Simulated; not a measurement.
# S8Cs2H4Cu2, r2SCAN +U: a self-consistent calculation at fixed positions

Program: an electronic-structure code (development build), plane waves with its own PAW datasets. The cell is a known structure type with other elements put in, then strained and with its atoms displaced. It was generated, and needn't be a real material.

## Input

Lengths are in Å, energies in eV and positions fractional. Keys for the starting density, mixing and convergence are left out.

```yaml
crystal:
  lattice:
    - [3.980061, 0.030187, -0.102286]
    - [1.937364, -6.520676, 0.127929]
    - [0.36585, 0.367116, -13.631245]
  atoms:
    - { symbol: S, position: [0.254109, 0.473133, 0.63289] }
    - { symbol: S, position: [0.789038, 0.489041, 0.125485] }
    - { symbol: Cs, position: [0.112742, 0.814936, 0.996832] }
    - { symbol: Cs, position: [0.836279, 0.223404, 0.491163] }
    - { symbol: S, position: [0.914938, 0.980407, 0.759708] }
    - { symbol: S, position: [0.96243, 0.033824, 0.280832] }
    - { symbol: S, position: [0.297953, 0.478493, 0.340555] }
    - { symbol: S, position: [0.744236, 0.497424, 0.870909] }
    - { symbol: H, position: [0.281439, 0.260403, 0.83655] }
    - { symbol: H, position: [0.583474, 0.730952, 0.314596] }
    - { symbol: H, position: [0.590205, 0.696368, 0.68607] }
    - { symbol: H, position: [0.387038, 0.287862, 0.200663] }
    - { symbol: S, position: [0.387705, 0.153367, 0.995243] }
    - { symbol: S, position: [0.590932, 0.801069, 0.466243] }
    - { symbol: Cu, position: [0.208212, 0.634199, 0.516241] }
    - { symbol: Cu, position: [0.877901, 0.277849, 0.000726] }
kpoints:
  mp_grid: { grid: [5, 3, 2], shift: [0.5, 0.0, 0.5] }
magnetization:
  spin_polarized: false
scf:
  occupations: { method: methfessel_paxton, width: 0.0126 }
  lower_state_search: "off"
hamiltonian:
  pseudopotentials: { kind: paw }
  xc: r2scan
  hubbard:
    projectors: all-electron-ortho-atomic
    sites: [{ species: Cu, l: d, u_eff: 2.97 }]
basis:
  ecutwfc: 500
```

## Result

- Free energy: -31929.3939 eV per cell, -1995.5871 eV per atom (its zero depends on the PAW datasets)
- Energy extrapolated to zero smearing: -31929.3939 eV per cell
- Valence electrons: 108
- k-points at the start of the run: 15
- Spin: not polarised

Electrons near each atom are the smooth valence density's integral over a sphere (radii in Å: S 1.32, Cs 1.40, H 0.66, Cu 1.40). The spheres may overlap, only waves up to 11 Å⁻¹ are summed, and the values aren't ionic charges.

| Atom | Electrons |
|---|---|
| S 1 | 5.34 |
| S 2 | 5.07 |
| Cs 3 | 6.75 |
| Cs 4 | 6.75 |
| S 5 | 4.80 |
| S 6 | 4.83 |
| S 7 | 4.92 |
| S 8 | 4.98 |
| H 9 | 0.36 |
| H 10 | 0.38 |
| H 11 | 0.37 |
| H 12 | 0.37 |
| S 13 | 5.52 |
| S 14 | 5.13 |
| Cu 15 | 18.99 |
| Cu 16 | 19.22 |

Eigenvalues of the Hubbard occupation matrices (for one spin):

- Cu 15 3d: 0.93 0.95 0.96 0.99 0.99
- Cu 16 3d: 0.90 0.94 0.97 0.99 0.99

Long-wave Fourier components of the smooth valence density, as its integral over the cell times exp(-iG·r), in electrons:

| h k l | d, Å | Re | Im |
|---|---|---|---|
| 0 0 1 | 13.602 | 0.56 | 0.01 |
| 0 0 2 | 6.801 | 43.8 | 2.06 |
| 0 1 0 | 6.528 | -17.3 | -6.49 |
| 0 1 -1 | 6.013 | 12.4 | -25.9 |
| 0 1 1 | 5.766 | 7.17 | -27.6 |
| 0 1 -2 | 4.841 | -13.8 | -9.74 |
| 0 1 2 | 4.588 | -11.0 | 1.92 |
| 0 0 3 | 4.534 | 4.51 | 3.67 |
| 0 1 -3 | 3.821 | 10.5 | -17.4 |
| 1 0 0 | 3.818 | 19.8 | -1.53 |
| 1 1 0 | 3.789 | 24.0 | 0.91 |
| 1 0 1 | 3.740 | 10.6 | 24.5 |
| 1 1 1 | 3.682 | -4.95 | -27.6 |
| 0 1 3 | 3.634 | 8.37 | -28.6 |

This state isn't known to be the ground state.
